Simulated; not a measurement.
# AuAl4, r2SCAN with spin-orbit coupling: a self-consistent calculation at fixed positions

Program: an electronic-structure code (development build), plane waves with its own PAW datasets. The cell is a crystal's, with a point defect. It was generated, and needn't be a real material.

## Input

Lengths are in Å, energies in eV and positions fractional. Keys for the starting density, mixing and convergence are left out.

```yaml
crystal:
  lattice:
    - [-0.004649, 0.000592, 5.071752]
    - [3.16011, -3.151247, 2.532616]
    - [3.158759, 3.145247, -2.538399]
  atoms:
    - { symbol: Au, position: [0.257558, 0.001388, 0.050023] }
    - { symbol: Al, position: [0.660109, 0.464858, 0.826815] }
    - { symbol: Al, position: [0.197139, 0.167904, 0.519333] }
    - { symbol: Al, position: [0.386649, 0.459842, 0.249379] }
    - { symbol: Al, position: [0.85011, 0.781849, 0.522835] }
kpoints:
  mp_grid: { grid: [5, 4, 4], shift: [0.0, 0.5, 0.5] }
magnetization:
  noncollinear: true
  spin_orbit: true
scf:
  occupations: { method: fermi_dirac }
hamiltonian:
  pseudopotentials: { kind: paw_fr }
  xc: r2scan
basis:
  ecutwfc: 500
```

## Result

- Free energy: -15299.1856 eV per cell, -3059.8371 eV per atom (its zero depends on the PAW datasets)
- Energy extrapolated to zero smearing: -15299.1364 eV per cell
- Valence electrons: 31
- k-points at the start of the run: 40
- Spin: spinor wavefunctions, with every site's spin moment under 0.01 μB

Electrons near each atom are the smooth valence density's integral over a sphere (radii in Å: Au 1.40, Al 1.40). The spheres may overlap, only waves up to 11 Å⁻¹ are summed, and the values aren't ionic charges.

| Atom | Electrons |
|---|---|
| Au 1 | 18.05 |
| Al 2 | 1.91 |
| Al 3 | 1.98 |
| Al 4 | 1.95 |
| Al 5 | 1.88 |

Long-wave Fourier components of the smooth valence density, as its integral over the cell times exp(-iG·r), in electrons:

| h k l | d, Å | Re | Im |
|---|---|---|---|
| 0 1 0 | 4.465 | 13.3 | -0.66 |
| 0 0 1 | 4.456 | 12.2 | -4.45 |
| 1 0 -1 | 3.959 | 4.08 | -13.6 |
| 1 1 0 | 3.952 | -0.87 | -14.1 |
| 1 0 0 | 3.950 | -1.13 | -14.1 |
| 1 1 -1 | 3.950 | 3.89 | -13.9 |
| 0 1 1 | 3.159 | 11.1 | -3.94 |
| 0 1 -1 | 3.148 | 11.2 | 3.51 |
| 2 1 -1 | 2.536 | -9.10 | -2.02 |
| 1 -1 -1 | 2.470 | 2.44 | -8.98 |
| 1 0 -2 | 2.467 | 5.34 | -7.82 |
| 1 2 0 | 2.467 | -0.88 | -9.44 |
| 1 -1 0 | 2.466 | -0.11 | -9.46 |
| 1 1 1 | 2.464 | -3.31 | -8.72 |

This state isn't known to be the ground state.
